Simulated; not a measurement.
# H4Mg2, a composed functional: a self-consistent calculation at fixed positions

Program: an electronic-structure code (development build), plane waves with its own PAW datasets. The cell is strained, with displaced atoms. It was generated, and needn't be a real material.

## Input

Lengths are in Å, energies in eV and positions fractional. Keys for the starting density, mixing and convergence are left out.

```yaml
crystal:
  lattice:
    - [4.468258, -0.009764, -0.000626]
    - [-0.009764, 4.463907, -0.006732]
    - [-0.000419, -0.004502, 2.982766]
  atoms:
    - { symbol: H, position: [0.295848, 0.330374, 0.969736] }
    - { symbol: H, position: [0.163425, 0.821983, 0.497511] }
    - { symbol: H, position: [0.72841, 0.772682, 0.049887] }
    - { symbol: H, position: [0.766845, 0.207027, 0.503296] }
    - { symbol: Mg, position: [0.975991, 0.998297, 0.025063] }
    - { symbol: Mg, position: [0.502905, 0.498836, 0.592775] }
kpoints:
  mp_grid: { grid: [4, 4, 6], shift: [0.0, 0.5, 0.5] }
magnetization:
  spin_polarized: false
scf:
  occupations: { method: fermi_dirac, width: 0.0163 }
  lower_state_search: "off"
hamiltonian:
  pseudopotentials: { kind: paw }
  xc: { exchange: { rpw86: 0.6, slater: 0.4 }, correlation: pbesol }
basis:
  ecutwfc: 420
```

## Result

- Free energy: -3899.0445 eV per cell, -649.8408 eV per atom (its zero depends on the PAW datasets)
- Energy extrapolated to zero smearing: -3899.0445 eV per cell
- Valence electrons: 24
- k-points at the start of the run: 48
- Spin: not polarised

Electrons near each atom are the smooth valence density's integral over a sphere (radii in Å: H 0.66, Mg 1.40). The spheres may overlap, only waves up to 11 Å⁻¹ are summed, and the values aren't ionic charges.

| Atom | Electrons |
|---|---|
| H 1 | 0.71 |
| H 2 | 0.69 |
| H 3 | 0.74 |
| H 4 | 0.70 |
| Mg 5 | 9.37 |
| Mg 6 | 9.13 |

Long-wave Fourier components of the smooth valence density, as its integral over the cell times exp(-iG·r), in electrons:

| h k l | d, Å | Re | Im |
|---|---|---|---|
| 1 0 0 | 4.468 | 0.11 | 1.55 |
| 0 1 0 | 4.464 | 0.36 | 0.09 |
| 1 -1 0 | 3.165 | 14.8 | 0.81 |
| 1 1 0 | 3.151 | 14.5 | 1.92 |
| 0 0 1 | 2.983 | 1.05 | 2.71 |
| 0 1 -1 | 2.483 | 10.7 | 4.96 |
| 1 0 -1 | 2.481 | 10.6 | 5.39 |
| 1 0 1 | 2.481 | 11.4 | -3.81 |
| 0 1 1 | 2.477 | 11.5 | -4.43 |
| 2 0 0 | 2.234 | 10.1 | 1.40 |
| 0 2 0 | 2.232 | 10.6 | 1.11 |
| 1 -1 1 | 2.173 | 3.07 | 3.88 |
| 1 1 -1 | 2.169 | -1.37 | -1.18 |
| 1 -1 -1 | 2.169 | 2.62 | -0.82 |

This state isn't known to be the ground state.
